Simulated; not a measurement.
# Pt2AsKO4, HSE06: a self-consistent calculation at fixed positions

Program: an electronic-structure code (development build), plane waves with its own PAW datasets. The cell is a known structure type with other elements put in, then strained and with its atoms displaced. It was generated, and needn't be a real material.

## Input

Lengths are in Å, energies in eV and positions fractional. Keys for the starting density, mixing and convergence are left out.

```yaml
crystal:
  lattice:
    - [-2.847092, 2.930761, 3.435802]
    - [2.859332, -2.859773, 3.38683]
    - [2.813802, 2.826483, -3.376626]
  atoms:
    - { symbol: Pt, position: [0.268664, 0.745029, 0.512655] }
    - { symbol: Pt, position: [0.737947, 0.219805, 0.483864] }
    - { symbol: As, position: [0.988595, 0.023263, 0.996251] }
    - { symbol: K, position: [0.501763, 0.512826, 0.013417] }
    - { symbol: O, position: [0.022168, 0.695297, 0.981553] }
    - { symbol: O, position: [0.297743, 0.304183, 0.29997] }
    - { symbol: O, position: [0.712013, 0.056892, 0.025151] }
    - { symbol: O, position: [0.934749, 0.955741, 0.619161] }
kpoints:
  mp_grid: { grid: [2, 3, 3], shift: [0, 0, 0] }
magnetization:
  spin_polarized: false
scf:
  occupations: { method: methfessel_paxton, width: 0.0578 }
hamiltonian:
  pseudopotentials: { kind: paw }
  xc: hse06
basis:
  ecutwfc: 420
```

## Result

The hybrid ran on the mesh above. Its free energy and density were then corrected to a 4×4×5 mesh, by adding the change that a PBE run showed between the two meshes.

- Free energy: -33706.7337 eV per cell, -4213.3417 eV per atom (its zero depends on the PAW datasets)
- Valence electrons: 84
- k-points at the start of the run: 10
- Spin: not polarised

Electrons near each atom are the smooth valence density's integral over a sphere (radii in Å: Pt 1.40, As 1.40, K 1.40, O 0.95). The spheres may overlap, only waves up to 11 Å⁻¹ are summed, and the values aren't ionic charges.

| Atom | Electrons |
|---|---|
| Pt 1 | 16.80 |
| Pt 2 | 16.86 |
| As 3 | 17.43 |
| K 4 | 7.92 |
| O 5 | 5.71 |
| O 6 | 5.92 |
| O 7 | 5.94 |
| O 8 | 5.76 |

Long-wave Fourier components of the smooth valence density, as its integral over the cell times exp(-iG·r), in electrons:

| h k l | d, Å | Re | Im |
|---|---|---|---|
| 1 0 0 | 4.445 | 9.77 | 2.29 |
| 0 1 0 | 4.370 | 13.7 | -1.16 |
| 0 1 -1 | 4.355 | 11.8 | -2.54 |
| 1 0 -1 | 4.354 | 11.6 | -1.06 |
| 1 -1 0 | 4.064 | -4.49 | 7.03 |
| 0 0 1 | 4.017 | -4.31 | -2.14 |
| 1 1 -1 | 3.411 | -10.4 | -2.67 |
| 1 -1 1 | 2.878 | 26.9 | -2.18 |
| 1 -1 -1 | 2.836 | 25.0 | -0.11 |
| 2 0 -1 | 2.628 | 31.3 | -11.6 |
| 1 1 0 | 2.622 | 31.2 | 13.5 |
| 0 2 -1 | 2.597 | 28.6 | -11.1 |
| 1 1 -2 | 2.578 | 32.6 | 11.7 |
| 2 -1 0 | 2.426 | 3.61 | -5.74 |

This state isn't known to be the ground state.
